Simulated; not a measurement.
# Si3PLu2Pt4, r2SCAN: a self-consistent calculation at fixed positions

Program: an electronic-structure code (development build), plane waves with its own PAW datasets. The cell is a crystal's, with a point defect. It was generated, and needn't be a real material.

## Input

Lengths are in Å, energies in eV and positions fractional. Keys for the starting density, mixing and convergence are left out.

```yaml
crystal:
  lattice:
    - [-2.010296, 2.03387, 5.089202]
    - [4.121427, 0.017589, 0.034301]
    - [2.045475, 6.185452, -5.109254]
  atoms:
    - { symbol: Si, position: [0.070609, 0.328413, 0.320591] }
    - { symbol: P, position: [0.559653, 0.398121, 0.8225] }
    - { symbol: Si, position: [0.433842, 0.614224, 0.202745] }
    - { symbol: Si, position: [0.91632, 0.615705, 0.655093] }
    - { symbol: Lu, position: [0.991616, 0.040442, 0.000535] }
    - { symbol: Lu, position: [0.463126, 0.008488, 0.499664] }
    - { symbol: Pt, position: [0.113102, 0.215445, 0.641803] }
    - { symbol: Pt, position: [0.616506, 0.231054, 0.131116] }
    - { symbol: Pt, position: [0.363377, 0.737617, 0.865688] }
    - { symbol: Pt, position: [0.882056, 0.757962, 0.378678] }
kpoints:
  mp_grid: { grid: [4, 5, 3], shift: [0.5, 0.0, 0.0] }
magnetization:
  spin_polarized: false
scf:
  occupations: { method: methfessel_paxton, width: 0.0966 }
  lower_state_search: "off"
hamiltonian:
  pseudopotentials: { kind: paw }
  xc: r2scan
basis:
  ecutwfc: 500
```

## Result

- Free energy: -82319.0562 eV per cell, -8231.9056 eV per atom (its zero depends on the PAW datasets)
- Energy extrapolated to zero smearing: -82319.0565 eV per cell
- Valence electrons: 139
- k-points at the start of the run: 30
- Spin: not polarised

Electrons near each atom are the smooth valence density's integral over a sphere (radii in Å: Si 1.40, P 1.39, Lu 1.40, Pt 1.40). The spheres may overlap, only waves up to 11 Å⁻¹ are summed, and the values aren't ionic charges.

| Atom | Electrons |
|---|---|
| Si 1 | 3.91 |
| P 2 | 5.04 |
| Si 3 | 3.73 |
| Si 4 | 4.14 |
| Lu 5 | 22.71 |
| Lu 6 | 22.79 |
| Pt 7 | 17.38 |
| Pt 8 | 17.28 |
| Pt 9 | 17.31 |
| Pt 10 | 17.51 |

Long-wave Fourier components of the smooth valence density, as its integral over the cell times exp(-iG·r), in electrons:

| h k l | d, Å | Re | Im |
|---|---|---|---|
| 0 0 1 | 7.639 | -0.57 | 1.93 |
| 1 0 0 | 5.233 | 0.98 | -4.42 |
| 1 0 -1 | 5.111 | -17.5 | 3.02 |
| 0 1 0 | 3.844 | 36.4 | -6.43 |
| 0 0 2 | 3.819 | 29.0 | 0.99 |
| 1 0 1 | 3.806 | 32.9 | 4.83 |
| 1 -1 -1 | 3.800 | 31.0 | 10.9 |
| 1 0 -2 | 3.668 | 0.13 | -0.39 |
| 0 1 1 | 3.646 | -2.89 | -6.78 |
| 1 -1 0 | 3.603 | 1.97 | -0.75 |
| 0 1 -1 | 3.255 | -2.25 | -4.23 |
| 1 -1 -2 | 3.232 | -0.06 | -2.64 |
| 0 1 2 | 2.922 | -4.84 | -6.67 |
| 1 -1 1 | 2.897 | -5.48 | 13.0 |

This state isn't known to be the ground state.
